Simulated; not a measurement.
# Se2HoRb, r2SCAN: a self-consistent calculation at fixed positions

Program: an electronic-structure code (development build), plane waves with its own PAW datasets. The cell is a known structure type with other elements put in, then strained and with its atoms displaced. It was generated, and needn't be a real material.

## Input

Lengths are in Å, energies in eV and positions fractional. Keys for the starting density, mixing and convergence are left out.

```yaml
crystal:
  lattice:
    - [2.257835, 3.589447, 0.015727]
    - [-2.08166, 3.487732, -0.078455]
    - [0.117086, -2.426665, 8.063001]
  atoms:
    - { symbol: Se, position: [0.231728, 0.212077, 0.696162] }
    - { symbol: Se, position: [0.777595, 0.758789, 0.301791] }
    - { symbol: Ho, position: [0.492402, 0.502233, 0.507519] }
    - { symbol: Rb, position: [0.009118, 0.000145, 0.000437] }
kpoints:
  mp_grid: { grid: [5, 5, 3], shift: [0.5, 0.5, 0.0] }
magnetization:
  spin_polarized: false
scf:
  occupations: { method: fermi_dirac }
  lower_state_search: standard
hamiltonian:
  pseudopotentials: { kind: paw }
  xc: r2scan
basis:
  ecutwfc: 500
```

## Result

- Free energy: -25569.5999 eV per cell, -6392.4000 eV per atom (its zero depends on the PAW datasets)
- Energy extrapolated to zero smearing: -25569.4252 eV per cell
- Valence electrons: 62
- k-points at the start of the run: 38
- Spin: not polarised

Electrons near each atom are the smooth valence density's integral over a sphere (radii in Å: Se 1.40, Ho 1.40, Rb 1.40). The spheres may overlap, only waves up to 11 Å⁻¹ are summed, and the values aren't ionic charges.

| Atom | Electrons |
|---|---|
| Se 1 | 15.15 |
| Se 2 | 15.09 |
| Ho 3 | 18.78 |
| Rb 4 | 7.48 |

Long-wave Fourier components of the smooth valence density, as the integral over the cell of the density times exp(-iG·r), in electrons:

| h k l | d, Å | Re | Im |
|---|---|---|---|
| 0 0 1 | 8.035 | -21.4 | 0.81 |
| 0 0 2 | 4.018 | 1.06 | -1.79 |
| 1 0 0 | 3.748 | -6.43 | -1.16 |
| 1 0 -1 | 3.575 | -3.90 | 2.00 |
| 0 1 0 | 3.552 | -6.29 | 0.53 |
| 0 1 -1 | 3.509 | -3.80 | -1.52 |
| 1 1 -1 | 3.507 | -8.77 | -1.41 |
| 1 1 0 | 3.375 | -3.23 | -1.19 |
| 1 0 1 | 3.242 | 39.3 | -0.73 |
| 1 1 -2 | 3.075 | 38.6 | 2.54 |
| 0 1 1 | 3.039 | 37.3 | 1.08 |
| 0 1 -2 | 2.960 | 1.45 | -0.20 |
| 1 0 -2 | 2.933 | 1.61 | -2.55 |
| 1 1 1 | 2.826 | 3.10 | 0.78 |

This state isn't known to be the ground state. Spin polarisation was switched off, and a magnetic state may lie much lower.
